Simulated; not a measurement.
# SnNi2Mn, a composed functional: a self-consistent calculation at fixed positions

Program: an electronic-structure code (development build), plane waves with its own PAW datasets. The cell is a crystal's, with a point defect. It was generated, and needn't be a real material.

## Input

Lengths are in Å, energies in eV and positions fractional. Keys for the starting density, mixing and convergence are left out.

```yaml
crystal:
  lattice:
    - [-0.022623, 3.021253, 2.958904]
    - [3.047233, -0.016878, 2.953159]
    - [3.034836, 3.003111, -0.004481]
  atoms:
    - { symbol: Sn, position: [0.485471, 0.497728, 0.511763] }
    - { symbol: Ni, position: [0.011377, 0.002594, 0.00858] }
    - { symbol: Ni, position: [0.267584, 0.231762, 0.229311] }
    - { symbol: Mn, position: [0.744353, 0.74057, 0.749776] }
kpoints:
  mp_grid: { grid: [5, 5, 5], shift: [0.0, 0.0, 0.5] }
magnetization:
  spin_polarized: false
scf:
  occupations: { method: fermi_dirac, width: 0.1256 }
  lower_state_search: "off"
hamiltonian:
  pseudopotentials: { kind: paw }
  xc: { exchange: pbe, correlation: lyp }
basis:
  ecutwfc: 420
```

## Result

- Free energy: -21598.9713 eV per cell, -5399.7428 eV per atom (its zero depends on the PAW datasets)
- Energy extrapolated to zero smearing: -21598.7879 eV per cell
- Valence electrons: 65
- k-points at the start of the run: 63
- Spin: not polarised

Electrons near each atom are the smooth valence density's integral over a sphere (radii in Å: Sn 1.40, Ni 1.38, Mn 1.40). The spheres may overlap, only waves up to 11 Å⁻¹ are summed, and the values aren't ionic charges.

| Atom | Electrons |
|---|---|
| Sn 1 | 12.65 |
| Ni 2 | 17.72 |
| Ni 3 | 17.82 |
| Mn 4 | 14.69 |

Long-wave Fourier components of the smooth valence density, as its integral over the cell times exp(-iG·r), in electrons:

| h k l | d, Å | Re | Im |
|---|---|---|---|
| 1 0 0 | 3.493 | 3.34 | -4.99 |
| 0 1 0 | 3.484 | 6.35 | -3.49 |
| 0 0 1 | 3.466 | 7.25 | -3.18 |
| 1 1 1 | 3.459 | 4.37 | 0.79 |
| 0 1 1 | 3.052 | -1.90 | -5.47 |
| 1 0 1 | 3.021 | -2.39 | -2.24 |
| 1 1 0 | 2.958 | -2.35 | -1.39 |
| 1 -1 0 | 2.159 | 35.8 | -2.86 |
| 1 1 2 | 2.135 | 35.1 | 1.28 |
| 1 0 -1 | 2.128 | 35.3 | -1.63 |
| 1 2 1 | 2.121 | 34.9 | 2.47 |
| 2 1 1 | 2.114 | 35.1 | -0.34 |
| 0 1 -1 | 2.113 | 35.4 | 1.19 |
| 1 -1 -1 | 1.841 | 8.40 | 1.59 |

This state isn't known to be the ground state.
